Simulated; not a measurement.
# ReN2Rb2, r2SCAN: a self-consistent calculation at fixed positions

Program: an electronic-structure code (development build), plane waves with its own PAW datasets. The cell is a known structure type with other elements put in, at an estimated volume. It was generated, and needn't be a real material.

## Input

Lengths are in Å, energies in eV and positions fractional. Keys for the starting density, mixing and convergence are left out.

```yaml
crystal:
  lattice:
    - [-4.26017316, 0.0, 0.0]
    - [0.0, -4.40974347, 4.40974347]
    - [0.0, 4.40974347, 4.40974347]
  atoms:
    - { symbol: Re, position: [0.0, 0.0, 0.0] }
    - { symbol: "N", position: [0.0, 0.75, 0.25] }
    - { symbol: "N", position: [0.0, 0.25, 0.75] }
    - { symbol: Rb, position: [0.5, 0.233, 0.233] }
    - { symbol: Rb, position: [0.5, 0.767, 0.767] }
kpoints:
  mp_grid: { grid: [4, 3, 3], shift: [0.0, 0.0, 0.0] }
magnetization:
  spin_polarized: false
scf:
  occupations: { method: fermi_dirac, width: 0.0149 }
  lower_state_search: "off"
hamiltonian:
  pseudopotentials: { kind: paw }
  xc: r2scan
basis:
  ecutwfc: 500
```

## Result

- Free energy: -18196.0356 eV per cell, -3639.2071 eV per atom (its zero depends on the PAW datasets)
- Energy extrapolated to zero smearing: -18196.0300 eV per cell
- Valence electrons: 43
- k-points at the start of the run: 12
- Spin: not polarised

Electrons near each atom are the smooth valence density's integral over a sphere (radii in Å: Re 1.40, N 1.02, Rb 1.40). The spheres may overlap, only waves up to 11 Å⁻¹ are summed, and the values aren't ionic charges.

| Atom | Electrons |
|---|---|
| Re 1 | 13.29 |
| N 2 | 4.36 |
| N 3 | 4.36 |
| Rb 4 | 7.50 |
| Rb 5 | 7.50 |

Long-wave Fourier components of the smooth valence density, as its integral over the cell times exp(-iG·r), in electrons:

| h k l | d, Å | Re | Im |
|---|---|---|---|
| 0 0 1 | 6.236 | 14.3 | 0.00 |
| 0 1 0 | 6.236 | 14.3 | 0.00 |
| 0 1 1 | 4.410 | 8.05 | 0.00 |
| 0 1 -1 | 4.410 | 14.4 | 0.00 |
| 1 0 0 | 4.260 | 7.80 | 0.00 |
| 1 0 1 | 3.518 | 8.32 | 0.00 |
| 1 0 -1 | 3.518 | 8.32 | 0.00 |
| 1 1 0 | 3.518 | 8.32 | 0.00 |
| 1 -1 0 | 3.518 | 8.32 | 0.00 |
| 0 0 2 | 3.118 | -6.92 | 0.00 |
| 0 2 0 | 3.118 | -6.92 | 0.00 |
| 1 1 1 | 3.064 | 23.3 | 0.00 |
| 1 1 -1 | 3.064 | -6.98 | 0.00 |
| 1 -1 1 | 3.064 | -6.98 | 0.00 |

This state isn't known to be the ground state.
